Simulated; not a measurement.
# TmK3O8V2, r2SCAN +U: a self-consistent calculation at fixed positions

Program: an electronic-structure code (development build), plane waves with its own PAW datasets. The cell matches entry 4331330 of the Crystallography Open Database, at 1.000 times its volume per atom.

## Input

Lengths are in Å, energies in eV and positions fractional. Keys for the starting density, mixing and convergence are left out.

```yaml
crystal:
  lattice:
    - [5.8835, 0.0, 0.0]
    - [-2.94175, 5.09526, 0.0]
    - [0.0, 0.0, 7.6085]
  atoms:
    - { symbol: Tm, position: [0.0, 0.0, 0.5] }
    - { symbol: K, position: [0.6667, 0.3333, 0.7033] }
    - { symbol: K, position: [0.3333, 0.6667, 0.2967] }
    - { symbol: O, position: [0.6667, 0.3333, 0.037] }
    - { symbol: O, position: [0.3333, 0.6667, 0.963] }
    - { symbol: O, position: [0.174, 0.826, 0.6712] }
    - { symbol: O, position: [0.174, 0.348, 0.6712] }
    - { symbol: O, position: [0.652, 0.826, 0.6712] }
    - { symbol: O, position: [0.826, 0.174, 0.3288] }
    - { symbol: O, position: [0.348, 0.174, 0.3288] }
    - { symbol: O, position: [0.826, 0.652, 0.3288] }
    - { symbol: V, position: [0.6667, 0.3333, 0.2515] }
    - { symbol: V, position: [0.3333, 0.6667, 0.7485] }
    - { symbol: K, position: [0.0, 0.0, 0.0] }
kpoints:
  mp_grid: { grid: [4, 4, 3], shift: [0.0, 0.0, 0.5] }
magnetization:
  spin_polarized: false
scf:
  occupations: { method: fermi_dirac }
hamiltonian:
  pseudopotentials: { kind: paw }
  xc: r2scan
  hubbard:
    projectors: all-electron-ortho-atomic
    sites: [{ species: Tm, l: f, u_eff: 6.44 }]
basis:
  ecutwfc: 500
```

## Result

- Free energy: -27948.1563 eV per cell, -1996.2969 eV per atom (its zero depends on the PAW datasets)
- Energy extrapolated to zero smearing: -27948.1563 eV per cell
- Valence electrons: 124
- k-points at the start of the run: 17
- Spin: not polarised

Electrons near each atom are the smooth valence density's integral over a sphere (radii in Å: Tm 1.40, K 1.40, O 0.95, V 1.40). The spheres may overlap, only waves up to 11 Å⁻¹ are summed, and the values aren't ionic charges.

| Atom | Electrons |
|---|---|
| Tm 1 | 20.98 |
| K 2 | 7.85 |
| K 3 | 7.85 |
| O 4 | 5.75 |
| O 5 | 5.75 |
| O 6 | 5.77 |
| O 7 | 5.77 |
| O 8 | 5.77 |
| O 9 | 5.77 |
| O 10 | 5.77 |
| O 11 | 5.77 |
| V 12 | 14.98 |
| V 13 | 14.98 |
| K 14 | 7.78 |

Eigenvalues of the Hubbard occupation matrices (for one spin):

- Tm 1 4f: 0.03 1.00 1.00 1.00 1.00 1.00 1.00

Long-wave Fourier components of the smooth valence density, as its integral over the cell times exp(-iG·r), in electrons:

| h k l | d, Å | Re | Im |
|---|---|---|---|
| 0 0 1 | 7.609 | -23.3 | 0.00 |
| 1 -1 0 | 5.095 | 6.99 | 0.00 |
| 0 1 0 | 5.095 | 7.01 | 0.00 |
| 1 0 0 | 5.095 | 7.01 | 0.00 |
| 1 -1 1 | 4.234 | -34.4 | 0.00 |
| 1 -1 -1 | 4.234 | 0.73 | 0.00 |
| 0 1 1 | 4.234 | -34.4 | 0.00 |
| 0 1 -1 | 4.234 | 0.74 | 0.00 |
| 1 0 1 | 4.234 | 0.74 | 0.00 |
| 1 0 -1 | 4.234 | -34.4 | 0.00 |
| 0 0 2 | 3.804 | -13.0 | 0.00 |
| 1 -1 2 | 3.048 | 26.6 | 0.00 |
| 1 -1 -2 | 3.048 | 28.3 | 0.00 |
| 0 1 2 | 3.048 | 26.6 | 0.00 |

This state isn't known to be the ground state.
